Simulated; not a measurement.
# Ta2Rh2O8, PBE with spin-orbit coupling: a self-consistent calculation at fixed positions

Program: an electronic-structure code (development build), plane waves with its own PAW datasets. The cell is a known structure type with other elements put in, at an estimated volume. It was generated, and needn't be a real material.

## Input

Lengths are in Å, energies in eV and positions fractional. Keys for the starting density, mixing and convergence are left out.

```yaml
crystal:
  lattice:
    - [4.817234, 0.0, 0.0]
    - [0.0, 5.878312, 0.0]
    - [-0.04621, 0.0, 5.08178]
  atoms:
    - { symbol: Ta, position: [0.0, 0.185, 0.25] }
    - { symbol: Ta, position: [0.0, 0.815, 0.75] }
    - { symbol: Rh, position: [0.5, 0.67338, 0.25] }
    - { symbol: Rh, position: [0.5, 0.32662, 0.75] }
    - { symbol: O, position: [0.2179, 0.8928, 0.0646] }
    - { symbol: O, position: [0.7821, 0.8928, 0.4354] }
    - { symbol: O, position: [0.7821, 0.1072, 0.9354] }
    - { symbol: O, position: [0.2179, 0.1072, 0.5646] }
    - { symbol: O, position: [0.2551, 0.3772, 0.1021] }
    - { symbol: O, position: [0.7449, 0.3772, 0.3979] }
    - { symbol: O, position: [0.7449, 0.6228, 0.8979] }
    - { symbol: O, position: [0.2551, 0.6228, 0.6021] }
kpoints:
  mp_grid: { grid: [4, 3, 4], shift: [0.0, 0.0, 0.0] }
magnetization:
  noncollinear: true
  spin_orbit: true
scf:
  occupations: { method: fermi_dirac, width: 0.0346 }
hamiltonian:
  pseudopotentials: { kind: paw_fr }
  xc: pbe
basis:
  ecutwfc: 420
```

## Result

- Free energy: -37259.9382 eV per cell, -3104.9948 eV per atom (its zero depends on the PAW datasets)
- Energy extrapolated to zero smearing: -37259.9382 eV per cell
- Valence electrons: 108
- k-points at the start of the run: 20
- Spin: spinor wavefunctions, with every site's spin moment under 0.01 μB

Electrons near each atom are the smooth valence density's integral over a sphere (radii in Å: Ta 1.40, Rh 1.40, O 0.95). The spheres may overlap, only waves up to 11 Å⁻¹ are summed, and the values aren't ionic charges.

| Atom | Electrons |
|---|---|
| Ta 1 | 12.14 |
| Ta 2 | 12.14 |
| Rh 3 | 16.00 |
| Rh 4 | 16.00 |
| O 5 | 5.73 |
| O 6 | 5.73 |
| O 7 | 5.73 |
| O 8 | 5.73 |
| O 9 | 5.73 |
| O 10 | 5.73 |
| O 11 | 5.73 |
| O 12 | 5.73 |

Long-wave Fourier components of the smooth valence density, as the integral over the cell of the density times exp(-iG·r), in electrons:

| h k l | d, Å | Re | Im |
|---|---|---|---|
| 0 1 0 | 5.878 | -3.81 | 0.00 |
| 1 0 0 | 4.817 | -5.13 | 0.00 |
| 0 1 1 | 3.844 | 3.74 | 0.00 |
| 0 1 -1 | 3.844 | -3.74 | 0.00 |
| 1 1 0 | 3.726 | 21.1 | 0.00 |
| 1 -1 0 | 3.726 | 21.1 | 0.00 |
| 1 1 -1 | 3.015 | 29.5 | 0.00 |
| 1 -1 -1 | 3.015 | -29.5 | 0.00 |
| 1 1 1 | 2.995 | -29.1 | 0.00 |
| 1 -1 1 | 2.995 | 29.1 | 0.00 |
| 0 2 0 | 2.939 | -16.1 | 0.00 |
| 0 2 1 | 2.544 | -7.10 | 0.00 |
| 0 2 -1 | 2.544 | 7.10 | 0.00 |
| 0 0 2 | 2.541 | -13.3 | 0.00 |

This state isn't known to be the ground state.
